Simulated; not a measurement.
# Pb4Mg4Ba2, r2SCAN: a self-consistent calculation at fixed positions

Program: an electronic-structure code (development build), plane waves with its own PAW datasets. The cell is a slab in vacuum. It was generated, and needn't be a real material.

## Input

Lengths are in Å, energies in eV and positions fractional. Keys for the starting density, mixing and convergence are left out.

```yaml
crystal:
  lattice:
    - [7.038108, 0.0, 0.0]
    - [0.002374, 12.051268, 0.0]
    - [0.0, 0.0, 19.05153745]
  atoms:
    - { symbol: Pb, position: [0.909196, 0.902613, 0.54476895] }
    - { symbol: Pb, position: [0.375028, 0.126977, 0.54957025] }
    - { symbol: Mg, position: [0.144671, 0.007872, 0.46630572] }
    - { symbol: Mg, position: [0.672904, 0.009019, 0.45831382] }
    - { symbol: Mg, position: [0.892639, 0.643933, 0.53662813] }
    - { symbol: Mg, position: [0.384263, 0.384381, 0.53179516] }
    - { symbol: Ba, position: [0.870339, 0.253351, 0.53978963] }
    - { symbol: Ba, position: [0.36417, 0.764586, 0.55384178] }
    - { symbol: Pb, position: [0.097123, 0.485439, 0.44615822] }
    - { symbol: Pb, position: [0.619726, 0.486322, 0.45079434] }
kpoints:
  mp_grid: { grid: [3, 2, 1], shift: [0.0, 0.0, 0.0] }
magnetization:
  spin_polarized: false
scf:
  occupations: { method: fermi_dirac }
  lower_state_search: "off"
hamiltonian:
  pseudopotentials: { kind: paw }
  xc: r2scan
efield:
  axis: 3
  dipole_correction: true
basis:
  ecutwfc: 500
```

## Result

- Free energy: -67314.3965 eV per cell, -6731.4397 eV per atom (its zero depends on the PAW datasets)
- Energy extrapolated to zero smearing: -67314.2569 eV per cell
- Valence electrons: 116
- k-points at the start of the run: 4
- Spin: not polarised

Electrons near each atom are the smooth valence density's integral over a sphere (radii in Å: Pb 1.40, Mg 1.40, Ba 1.40). The spheres may overlap, only waves up to 11 Å⁻¹ are summed, and the values aren't ionic charges.

| Atom | Electrons |
|---|---|
| Pb 1 | 12.18 |
| Pb 2 | 12.08 |
| Mg 3 | 8.97 |
| Mg 4 | 8.81 |
| Mg 5 | 8.75 |
| Mg 6 | 8.91 |
| Ba 7 | 7.32 |
| Ba 8 | 7.30 |
| Pb 9 | 12.01 |
| Pb 10 | 12.05 |

Long-wave Fourier components of the smooth valence density, as its integral over the cell times exp(-iG·r), in electrons:

| h k l | d, Å | Re | Im |
|---|---|---|---|
| 0 0 1 | 19.052 | -109 | 4.34 |
| 0 1 0 | 12.051 | 0.35 | -4.21 |
| 0 1 1 | 10.185 | -1.92 | 11.5 |
| 0 1 -1 | 10.185 | 0.73 | -3.26 |
| 0 0 2 | 9.526 | 91.3 | -7.71 |
| 0 1 2 | 7.473 | 3.57 | -16.4 |
| 0 1 -2 | 7.473 | -1.10 | 8.85 |
| 1 0 0 | 7.038 | 4.72 | -0.35 |
| 1 0 1 | 6.602 | -2.62 | -0.35 |
| 1 0 -1 | 6.602 | -6.57 | 0.74 |
| 0 0 3 | 6.351 | -66.3 | 9.58 |
| 1 1 0 | 6.078 | -4.61 | 11.4 |
| 1 -1 0 | 6.077 | 10.2 | -12.8 |
| 0 2 0 | 6.026 | 29.5 | 3.33 |

This state isn't known to be the ground state.
